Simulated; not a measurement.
# KGe3Ta, BLYP: a self-consistent calculation at fixed positions

Program: an electronic-structure code (development build), plane waves with its own PAW datasets. The cell is a known structure type with other elements put in, at an estimated volume. It was generated, and needn't be a real material.

## Input

Lengths are in Å, energies in eV and positions fractional. Keys for the starting density, mixing and convergence are left out.

```yaml
crystal:
  lattice:
    - [4.486654, 0.0, 0.0]
    - [0.0, 4.486654, 0.0]
    - [0.0, 0.0, 4.486654]
  atoms:
    - { symbol: K, position: [0.5, 0.5, 0.5] }
    - { symbol: Ge, position: [0.5, 0.0, 0.0] }
    - { symbol: Ge, position: [0.0, 0.5, 0.0] }
    - { symbol: Ge, position: [0.0, 0.0, 0.5] }
    - { symbol: Ta, position: [0.0, 0.0, 0.0] }
kpoints:
  mp_grid: { grid: [4, 4, 4], shift: [0.0, 0.0, 0.0] }
magnetization:
  spin_polarized: false
scf:
  occupations: { method: tetrahedron }
  lower_state_search: "off"
hamiltonian:
  pseudopotentials: { kind: paw }
  xc: blyp
basis:
  ecutwfc: 420
```

## Result

- Free energy: -24409.8689 eV per cell, -4881.9738 eV per atom (its zero depends on the PAW datasets)
- Valence electrons: 64
- k-points at the start of the run: 10
- Spin: not polarised

Electrons near each atom are the smooth valence density's integral over a sphere (radii in Å: K 1.40, Ge 1.40, Ta 1.40). The spheres may overlap, only waves up to 11 Å⁻¹ are summed, and the values aren't ionic charges.

| Atom | Electrons |
|---|---|
| K 1 | 8.15 |
| Ge 2 | 13.59 |
| Ge 3 | 13.59 |
| Ge 4 | 13.59 |
| Ta 5 | 12.66 |

Long-wave Fourier components of the smooth valence density, as its integral over the cell times exp(-iG·r), in electrons:

| h k l | d, Å | Re | Im |
|---|---|---|---|
| 0 0 1 | 4.487 | 14.5 | 0.00 |
| 0 1 0 | 4.487 | 14.5 | 0.00 |
| 1 0 0 | 4.487 | 14.5 | 0.00 |
| 0 1 1 | 3.172 | 2.53 | 0.00 |
| 0 1 -1 | 3.172 | 2.53 | 0.00 |
| 1 0 1 | 3.172 | 2.53 | 0.00 |
| 1 0 -1 | 3.172 | 2.53 | 0.00 |
| 1 1 0 | 3.172 | 2.53 | 0.00 |
| 1 -1 0 | 3.172 | 2.53 | 0.00 |
| 1 1 1 | 2.590 | -25.4 | 0.00 |
| 1 1 -1 | 2.590 | -25.4 | 0.00 |
| 1 -1 1 | 2.590 | -25.4 | 0.00 |
| 1 -1 -1 | 2.590 | -25.4 | 0.00 |
| 0 0 2 | 2.243 | 31.8 | 0.00 |

This state isn't known to be the ground state.
